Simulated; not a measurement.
# BSeCH4F, B3LYP: a self-consistent calculation at fixed positions

Program: an electronic-structure code (development build), plane waves with its own PAW datasets. The system is an isolated atom, molecule or cluster in a periodic box.

## Input

Lengths are in Å, energies in eV and positions fractional. Keys for the starting density, mixing and convergence are left out.

```yaml
crystal:
  lattice:
    - [9.978248, 0.0, 0.0]
    - [0.0, 11.332474, 0.0]
    - [0.0, 0.0, 11.92389]
  atoms:
    - { symbol: B, position: [0.520799722, 0.580692774, 0.571942198] }
    - { symbol: Se, position: [0.419876887, 0.439474155, 0.544356298] }
    - { symbol: C, position: [0.46980196, 0.425092249, 0.385002736] }
    - { symbol: H, position: [0.555852329, 0.641409102, 0.494224777] }
    - { symbol: H, position: [0.539683995, 0.609870363, 0.659194933] }
    - { symbol: H, position: [0.407258088, 0.358590898, 0.340805067] }
    - { symbol: H, position: [0.466380255, 0.500391465, 0.344114957] }
    - { symbol: F, position: [0.592741912, 0.371643111, 0.380254072] }
kpoints:
  mp_grid: { grid: [1, 1, 1], shift: [0, 0, 0] }
magnetization:
  spin_polarized: false
scf:
  occupations: { method: fermi_dirac }
hamiltonian:
  pseudopotentials: { kind: paw }
  xc: b3lyp
basis:
  ecutwfc: 420
```

## Result

- Free energy: -6762.4725 eV per cell, -845.3091 eV per atom (its zero depends on the PAW datasets)
- Valence electrons: 34
- k-points at the start of the run: 1
- Spin: not polarised

Electrons near each atom are the smooth valence density's integral over a sphere (radii in Å: B 1.15, Se 1.40, C 1.06, H 0.66, F 0.96). The spheres may overlap, only waves up to 11 Å⁻¹ are summed, and the values aren't ionic charges.

| Atom | Electrons |
|---|---|
| B 1 | 3.23 |
| Se 2 | 15.28 |
| C 3 | 4.78 |
| H 4 | 0.79 |
| H 5 | 0.87 |
| H 6 | 0.87 |
| H 7 | 1.04 |
| F 8 | 6.85 |

Long-wave Fourier components of the smooth valence density, as its integral over the cell times exp(-iG·r), in electrons:

| h k l | d, Å | Re | Im |
|---|---|---|---|
| 0 0 1 | 11.924 | -28.0 | -2.51 |
| 0 1 0 | 11.332 | -27.9 | -10.5 |
| 1 0 0 | 9.978 | -29.1 | -4.00 |
| 0 1 1 | 8.214 | 18.7 | 9.52 |
| 0 1 -1 | 8.214 | 27.8 | 7.22 |
| 1 0 1 | 7.652 | 27.2 | 6.36 |
| 1 0 -1 | 7.652 | 20.8 | 2.22 |
| 1 1 0 | 7.489 | 22.8 | 13.1 |
| 1 -1 0 | 7.489 | 25.2 | -4.09 |
| 1 1 1 | 6.342 | -17.1 | -14.6 |
| 1 1 -1 | 6.342 | -19.9 | -8.20 |
| 1 -1 1 | 6.342 | -27.8 | 3.57 |
| 1 -1 -1 | 6.342 | -15.0 | 1.06 |
| 0 0 2 | 5.962 | 14.4 | 1.32 |

This state isn't known to be the ground state.
